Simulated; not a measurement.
# K4Ni2, r2SCAN: a self-consistent calculation at fixed positions

Program: an electronic-structure code (development build), plane waves with its own PAW datasets. The cell is a known structure type with other elements put in, at an estimated volume. It was generated, and needn't be a real material.

## Input

Lengths are in Å, energies in eV and positions fractional. Keys for the starting density, mixing and convergence are left out.

```yaml
crystal:
  lattice:
    - [0.0, 0.0, 6.51569906]
    - [4.0138442, -4.0138442, 3.25784953]
    - [4.0138442, 4.0138442, -3.25784953]
  atoms:
    - { symbol: K, position: [0.6641, 0.5, 0.8282] }
    - { symbol: K, position: [0.1641, 0.1718, 0.5] }
    - { symbol: K, position: [0.3359, 0.5, 0.1718] }
    - { symbol: K, position: [0.8359, 0.8282, 0.5] }
    - { symbol: Ni, position: [0.25, 0.0, 0.0] }
    - { symbol: Ni, position: [0.75, 0.0, 0.0] }
kpoints:
  mp_grid: { grid: [4, 3, 3], shift: [0.5, 0.5, 0.5] }
magnetization:
  spin_polarized: false
scf:
  occupations: { method: fermi_dirac }
  lower_state_search: "off"
hamiltonian:
  pseudopotentials: { kind: paw }
  xc: r2scan
basis:
  ecutwfc: 500
```

## Result

- Free energy: -17855.9845 eV per cell, -2975.9974 eV per atom (its zero depends on the PAW datasets)
- Energy extrapolated to zero smearing: -17855.8842 eV per cell
- Valence electrons: 72
- k-points at the start of the run: 12
- Spin: not polarised

Electrons near each atom are the smooth valence density's integral over a sphere (radii in Å: K 1.40, Ni 1.38). The spheres may overlap, only waves up to 11 Å⁻¹ are summed, and the values aren't ionic charges.

| Atom | Electrons |
|---|---|
| K 1 | 7.81 |
| K 2 | 7.81 |
| K 3 | 7.81 |
| K 4 | 7.81 |
| Ni 5 | 17.12 |
| Ni 6 | 17.12 |

Long-wave Fourier components of the smooth valence density, as its integral over the cell times exp(-iG·r), in electrons:

| h k l | d, Å | Re | Im |
|---|---|---|---|
| 0 0 1 | 5.676 | 25.8 | 0.00 |
| 0 1 0 | 5.676 | 25.8 | 0.00 |
| 0 1 1 | 4.014 | 18.9 | 0.00 |
| 0 1 -1 | 4.014 | 18.9 | 0.00 |
| 2 1 -1 | 3.258 | -6.82 | 0.00 |
| 1 0 1 | 3.144 | -15.9 | 0.00 |
| 1 0 -2 | 3.144 | 15.9 | 0.00 |
| 1 1 1 | 3.144 | 15.9 | 0.00 |
| 1 1 -2 | 3.144 | -15.9 | 0.00 |
| 1 2 0 | 3.144 | -15.9 | 0.00 |
| 1 2 -1 | 3.144 | 15.9 | 0.00 |
| 1 -1 0 | 3.144 | 15.9 | 0.00 |
| 1 -1 -1 | 3.144 | -15.9 | 0.00 |
| 0 0 2 | 2.838 | 30.5 | 0.00 |

This state isn't known to be the ground state.
